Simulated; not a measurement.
# Cu5Y, PBE: a self-consistent calculation at fixed positions

Program: an electronic-structure code (development build), plane waves with its own PAW datasets. The cell is strained, with displaced atoms. It was generated, and needn't be a real material.

## Input

Lengths are in Å, energies in eV and positions fractional. Keys for the starting density, mixing and convergence are left out.

```yaml
crystal:
  lattice:
    - [4.883057, 0.005697, -0.055278]
    - [-2.436594, 4.421052, 0.073727]
    - [-0.045249, 0.043563, 4.05812]
  atoms:
    - { symbol: Cu, position: [0.552334, 0.965368, 0.494264] }
    - { symbol: Cu, position: [0.519635, 0.497335, 0.554616] }
    - { symbol: Cu, position: [0.038771, 0.512336, 0.475609] }
    - { symbol: Cu, position: [0.327437, 0.601646, 0.053327] }
    - { symbol: Cu, position: [0.699128, 0.346465, 0.056516] }
    - { symbol: "Y", position: [0.010819, 0.983148, 0.945626] }
kpoints:
  mp_grid: { grid: [4, 4, 5], shift: [0.0, 0.5, 0.5] }
magnetization:
  spin_polarized: false
scf:
  occupations: { method: fermi_dirac }
  lower_state_search: "off"
hamiltonian:
  pseudopotentials: { kind: paw }
  xc: pbe
basis:
  ecutwfc: 420
```

## Result

- Free energy: -36974.8154 eV per cell, -6162.4692 eV per atom (its zero depends on the PAW datasets)
- Energy extrapolated to zero smearing: -36974.7659 eV per cell
- Valence electrons: 106
- k-points at the start of the run: 40
- Spin: not polarised

Electrons near each atom are the smooth valence density's integral over a sphere (radii in Å: Cu 1.40, Y 1.40). The spheres may overlap, only waves up to 11 Å⁻¹ are summed, and the values aren't ionic charges.

| Atom | Electrons |
|---|---|
| Cu 1 | 18.71 |
| Cu 2 | 18.89 |
| Cu 3 | 19.02 |
| Cu 4 | 18.98 |
| Cu 5 | 18.82 |
| Y 6 | 8.85 |

Long-wave Fourier components of the smooth valence density, as its integral over the cell times exp(-iG·r), in electrons:

| h k l | d, Å | Re | Im |
|---|---|---|---|
| 0 1 0 | 4.423 | -32.5 | 1.64 |
| 1 0 0 | 4.279 | -21.7 | 3.99 |
| 1 -1 0 | 4.270 | -19.3 | 10.9 |
| 0 0 1 | 4.057 | -10.4 | -6.28 |
| 0 1 1 | 3.022 | -1.20 | -1.27 |
| 1 -1 -1 | 2.986 | 5.26 | -19.2 |
| 0 1 -1 | 2.959 | 0.98 | -11.7 |
| 1 0 -1 | 2.958 | 7.80 | -1.44 |
| 1 0 1 | 2.930 | 7.16 | -3.43 |
| 1 -1 1 | 2.898 | 9.65 | 6.66 |
| 1 1 0 | 2.527 | 16.3 | 6.40 |
| 1 -2 0 | 2.521 | 17.2 | -0.91 |
| 2 -1 0 | 2.441 | 12.3 | -10.8 |
| 0 2 0 | 2.212 | 37.9 | 4.13 |

This state isn't known to be the ground state.
